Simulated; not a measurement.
# FeAs, r2SCAN: a self-consistent calculation at fixed positions

Program: an electronic-structure code (development build), plane waves with its own PAW datasets. The cell is a known structure type with other elements put in, at an estimated volume. It was generated, and needn't be a real material.

## Input

Lengths are in Å, energies in eV and positions fractional. Keys for the starting density, mixing and convergence are left out.

```yaml
crystal:
  lattice:
    - [0.0, 2.57675364, 2.57675364]
    - [2.57675364, 0.0, 2.57675364]
    - [2.57675364, 2.57675364, 0.0]
  atoms:
    - { symbol: Fe, position: [0.0, 0.0, 0.0], spin: 5.0 }
    - { symbol: As, position: [0.5, 0.5, 0.5] }
kpoints:
  mp_grid: { grid: [6, 6, 6], shift: [0.0, 0.0, 0.0] }
magnetization:
  spin_polarized: true
scf:
  occupations: { method: fermi_dirac }
hamiltonian:
  pseudopotentials: { kind: paw }
  xc: r2scan
basis:
  ecutwfc: 500
```

## Result

- Free energy: -9350.0023 eV per cell, -4675.0012 eV per atom (its zero depends on the PAW datasets)
- Energy extrapolated to zero smearing: -9349.9688 eV per cell
- Valence electrons: 31
- k-points at the start of the run: 112 (the crystal's symmetry wasn't imposed)
- Spin: collinear
- Total spin moment of the cell: about 3.0 μB

Electrons near each atom are the smooth valence density's integral over a sphere (radii in Å: Fe 1.40, As 1.40). The spheres may overlap, only waves up to 11 Å⁻¹ are summed, and the values aren't ionic charges. The spin moments are the program's own, from other spheres that don't overlap.

| Atom | Electrons | Spin moment, μB |
|---|---|---|
| Fe 1 | 15.36 | 3.02 |
| As 2 | 14.20 | -0.08 |

Long-wave Fourier components of the smooth valence density, as its integral over the cell times exp(-iG·r), in electrons:

| h k l | d, Å | Re | Im |
|---|---|---|---|
| 0 0 1 | 2.975 | 1.30 | 0.00 |
| 0 1 0 | 2.975 | 1.30 | 0.00 |
| 1 0 0 | 2.975 | 1.30 | 0.00 |
| 1 1 1 | 2.975 | 1.27 | 0.00 |
| 0 1 1 | 2.577 | 19.3 | 0.00 |
| 1 0 1 | 2.577 | 19.3 | 0.00 |
| 1 1 0 | 2.577 | 19.3 | 0.00 |
| 0 1 -1 | 1.822 | 14.2 | 0.00 |
| 1 0 -1 | 1.822 | 14.2 | 0.00 |
| 1 1 2 | 1.822 | 14.1 | 0.00 |
| 1 2 1 | 1.822 | 14.1 | 0.00 |
| 1 -1 0 | 1.822 | 14.2 | 0.00 |
| 2 1 1 | 1.822 | 14.1 | 0.00 |
| 0 1 2 | 1.554 | 0.99 | 0.00 |

This state isn't known to be the ground state.
